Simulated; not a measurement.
# ScSi2Co2, r2SCAN: a self-consistent calculation at fixed positions

Program: an electronic-structure code (development build), plane waves with its own PAW datasets. The cell is a known structure type with other elements put in, at an estimated volume. It was generated, and needn't be a real material.

## Input

Lengths are in Å, energies in eV and positions fractional. Keys for the starting density, mixing and convergence are left out.

```yaml
crystal:
  lattice:
    - [0.0, 3.840694, 0.0]
    - [3.840694, 0.0, 0.0]
    - [1.920347, 1.920347, -4.817596]
  atoms:
    - { symbol: Sc, position: [0.0, 0.0, 0.0] }
    - { symbol: Si, position: [0.38, 0.38, 0.24] }
    - { symbol: Si, position: [0.62, 0.62, 0.76] }
    - { symbol: Co, position: [0.75, 0.25, 0.5] }
    - { symbol: Co, position: [0.25, 0.75, 0.5] }
kpoints:
  mp_grid: { grid: [5, 5, 4], shift: [0.0, 0.0, 0.0] }
magnetization:
  spin_polarized: false
scf:
  occupations: { method: tetrahedron }
  lower_state_search: "off"
hamiltonian:
  pseudopotentials: { kind: paw }
  xc: r2scan
basis:
  ecutwfc: 500
```

## Result

- Free energy: -13685.2399 eV per cell, -2737.0480 eV per atom (its zero depends on the PAW datasets)
- Valence electrons: 53
- k-points at the start of the run: 33
- Spin: not polarised

Electrons near each atom are the smooth valence density's integral over a sphere (radii in Å: Sc 1.40, Si 1.40, Co 1.39). The spheres may overlap, only waves up to 11 Å⁻¹ are summed, and the values aren't ionic charges.

| Atom | Electrons |
|---|---|
| Sc 1 | 9.46 |
| Si 2 | 3.87 |
| Si 3 | 3.87 |
| Co 4 | 17.13 |
| Co 5 | 17.13 |

Long-wave Fourier components of the smooth valence density, as its integral over the cell times exp(-iG·r), in electrons:

| h k l | d, Å | Re | Im |
|---|---|---|---|
| 0 0 1 | 4.818 | -21.2 | 0.00 |
| 0 1 0 | 3.568 | 4.78 | 0.00 |
| 0 1 1 | 3.568 | 4.78 | 0.00 |
| 1 0 0 | 3.568 | 4.78 | 0.00 |
| 1 0 1 | 3.568 | 4.78 | 0.00 |
| 1 1 1 | 2.716 | -16.7 | 0.00 |
| 1 -1 0 | 2.716 | -16.7 | 0.00 |
| 0 1 2 | 2.464 | 5.82 | 0.00 |
| 0 1 -1 | 2.464 | 5.82 | 0.00 |
| 1 0 2 | 2.464 | 5.82 | 0.00 |
| 1 0 -1 | 2.464 | 5.82 | 0.00 |
| 0 0 2 | 2.409 | 26.2 | 0.00 |
| 1 1 0 | 2.366 | 26.8 | 0.00 |
| 1 1 2 | 2.366 | 26.8 | 0.00 |

This state isn't known to be the ground state.
